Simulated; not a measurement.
# YB2Co3, a composed functional: a self-consistent calculation at fixed positions

Program: an electronic-structure code (development build), plane waves with its own PAW datasets. The cell is a known structure type with other elements put in, at an estimated volume. It was generated, and needn't be a real material.

## Input

Lengths are in Å, energies in eV and positions fractional. Keys for the starting density, mixing and convergence are left out.

```yaml
crystal:
  lattice:
    - [5.000516, 0.0, 0.0]
    - [-2.500258, 4.330576, 0.0]
    - [0.0, 0.0, 3.081115]
  atoms:
    - { symbol: "Y", position: [0.0, 0.0, 0.0] }
    - { symbol: B, position: [0.3333, 0.6667, 0.0] }
    - { symbol: B, position: [0.6666, 0.3333, 0.0] }
    - { symbol: Co, position: [0.5, 0.0, 0.5] }
    - { symbol: Co, position: [0.5, 0.5, 0.5] }
    - { symbol: Co, position: [0.0, 0.5, 0.5] }
kpoints:
  mp_grid: { grid: [3, 3, 4], shift: [0, 0, 0] }
magnetization:
  spin_polarized: false
scf:
  occupations: { method: methfessel_paxton, width: 0.0121 }
hamiltonian:
  pseudopotentials: { kind: paw }
  xc: { preset: r2scan0, exx: 0.357 }
basis:
  ecutwfc: 500
```

## Result

The hybrid ran on the mesh above. Its free energy and density were then corrected to a 4×4×6 mesh, by adding the change that an r2SCAN run showed between the two meshes.

- Free energy: -19554.2457 eV per cell, -3259.0409 eV per atom (its zero depends on the PAW datasets)
- Valence electrons: 68
- k-points at the start of the run: 12
- Spin: not polarised

Electrons near each atom are the smooth valence density's integral over a sphere (radii in Å: Y 1.40, B 1.15, Co 1.39). The spheres may overlap, only waves up to 11 Å⁻¹ are summed, and the values aren't ionic charges.

| Atom | Electrons |
|---|---|
| Y 1 | 8.87 |
| B 2 | 2.88 |
| B 3 | 2.88 |
| Co 4 | 17.42 |
| Co 5 | 17.37 |
| Co 6 | 17.37 |

Long-wave Fourier components of the smooth valence density, as its integral over the cell times exp(-iG·r), in electrons:

| h k l | d, Å | Re | Im |
|---|---|---|---|
| 0 1 0 | 4.331 | -9.21 | 0.00 |
| 1 0 0 | 4.331 | -9.33 | 0.00 |
| 1 -1 0 | 4.331 | -9.33 | 0.00 |
| 0 0 1 | 3.081 | -30.4 | 0.00 |
| 0 1 1 | 2.510 | 14.6 | 0.00 |
| 0 1 -1 | 2.510 | 14.6 | 0.00 |
| 1 0 1 | 2.510 | 14.6 | 0.00 |
| 1 0 -1 | 2.510 | 14.6 | 0.00 |
| 1 -1 1 | 2.510 | 14.6 | 0.00 |
| 1 -1 -1 | 2.510 | 14.6 | 0.00 |
| 1 1 0 | 2.500 | -5.56 | 0.00 |
| 1 -2 0 | 2.500 | -5.56 | 0.00 |
| 2 -1 0 | 2.500 | -5.47 | 0.00 |
| 0 2 0 | 2.165 | 33.1 | 0.00 |

This state isn't known to be the ground state.
